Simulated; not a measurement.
# Al4Ni4Gd4, PBE: a self-consistent calculation at fixed positions

Program: an electronic-structure code (development build), plane waves with its own PAW datasets. The cell is a known structure type with other elements put in, then strained and with its atoms displaced. It was generated, and needn't be a real material.

## Input

Lengths are in Å, energies in eV and positions fractional. Keys for the starting density, mixing and convergence are left out.

```yaml
crystal:
  lattice:
    - [6.577532, -0.190901, 0.034336]
    - [-0.121267, 4.145246, -0.040182]
    - [0.037512, -0.069107, 7.128504]
  atoms:
    - { symbol: Al, position: [0.278995, 0.238697, 0.393582] }
    - { symbol: Al, position: [0.209788, 0.716237, 0.914008] }
    - { symbol: Al, position: [0.7939, 0.244881, 0.098129] }
    - { symbol: Al, position: [0.707187, 0.771647, 0.579111] }
    - { symbol: Ni, position: [0.197707, 0.251868, 0.091213] }
    - { symbol: Ni, position: [0.296715, 0.75209, 0.602957] }
    - { symbol: Ni, position: [0.670198, 0.261268, 0.407956] }
    - { symbol: Ni, position: [0.807243, 0.733027, 0.914968] }
    - { symbol: Gd, position: [0.001777, 0.234084, 0.716828] }
    - { symbol: Gd, position: [0.502516, 0.744726, 0.202964] }
    - { symbol: Gd, position: [0.505624, 0.253322, 0.813666] }
    - { symbol: Gd, position: [0.994078, 0.733058, 0.306552] }
kpoints:
  mp_grid: { grid: [3, 4, 3], shift: [0.5, 0.5, 0.0] }
magnetization:
  spin_polarized: false
scf:
  occupations: { method: fermi_dirac }
  lower_state_search: "off"
hamiltonian:
  pseudopotentials: { kind: paw }
  xc: pbe
basis:
  ecutwfc: 420
```

## Result

- Free energy: -62813.6555 eV per cell, -5234.4713 eV per atom (its zero depends on the PAW datasets)
- Energy extrapolated to zero smearing: -62812.1354 eV per cell
- Valence electrons: 156
- k-points at the start of the run: 18
- Spin: not polarised

Electrons near each atom are the smooth valence density's integral over a sphere (radii in Å: Al 1.40, Ni 1.38, Gd 1.40). The spheres may overlap, only waves up to 11 Å⁻¹ are summed, and the values aren't ionic charges.

| Atom | Electrons |
|---|---|
| Al 1 | 2.55 |
| Al 2 | 2.59 |
| Al 3 | 2.55 |
| Al 4 | 2.47 |
| Ni 5 | 17.98 |
| Ni 6 | 17.80 |
| Ni 7 | 17.91 |
| Ni 8 | 17.86 |
| Gd 9 | 16.09 |
| Gd 10 | 16.13 |
| Gd 11 | 16.08 |
| Gd 12 | 16.12 |

Long-wave Fourier components of the smooth valence density, as its integral over the cell times exp(-iG·r), in electrons:

| h k l | d, Å | Re | Im |
|---|---|---|---|
| 0 0 1 | 7.127 | 3.17 | -0.02 |
| 1 0 0 | 6.569 | -1.44 | -0.38 |
| 1 0 1 | 4.854 | 4.59 | 3.07 |
| 1 0 -1 | 4.807 | 1.68 | -1.99 |
| 0 1 0 | 4.139 | -3.50 | -0.10 |
| 0 1 -1 | 3.609 | -12.5 | -4.62 |
| 1 -1 0 | 3.598 | 1.36 | -5.26 |
| 0 0 2 | 3.564 | -14.0 | 3.83 |
| 0 1 1 | 3.550 | 9.93 | 0.24 |
| 1 1 0 | 3.414 | -0.69 | 0.88 |
| 2 0 0 | 3.284 | 1.04 | -4.11 |
| 1 -1 1 | 3.240 | 39.4 | 1.00 |
| 1 -1 -1 | 3.184 | 41.6 | 3.64 |
| 1 0 2 | 3.145 | -46.9 | 0.56 |

This state isn't known to be the ground state.
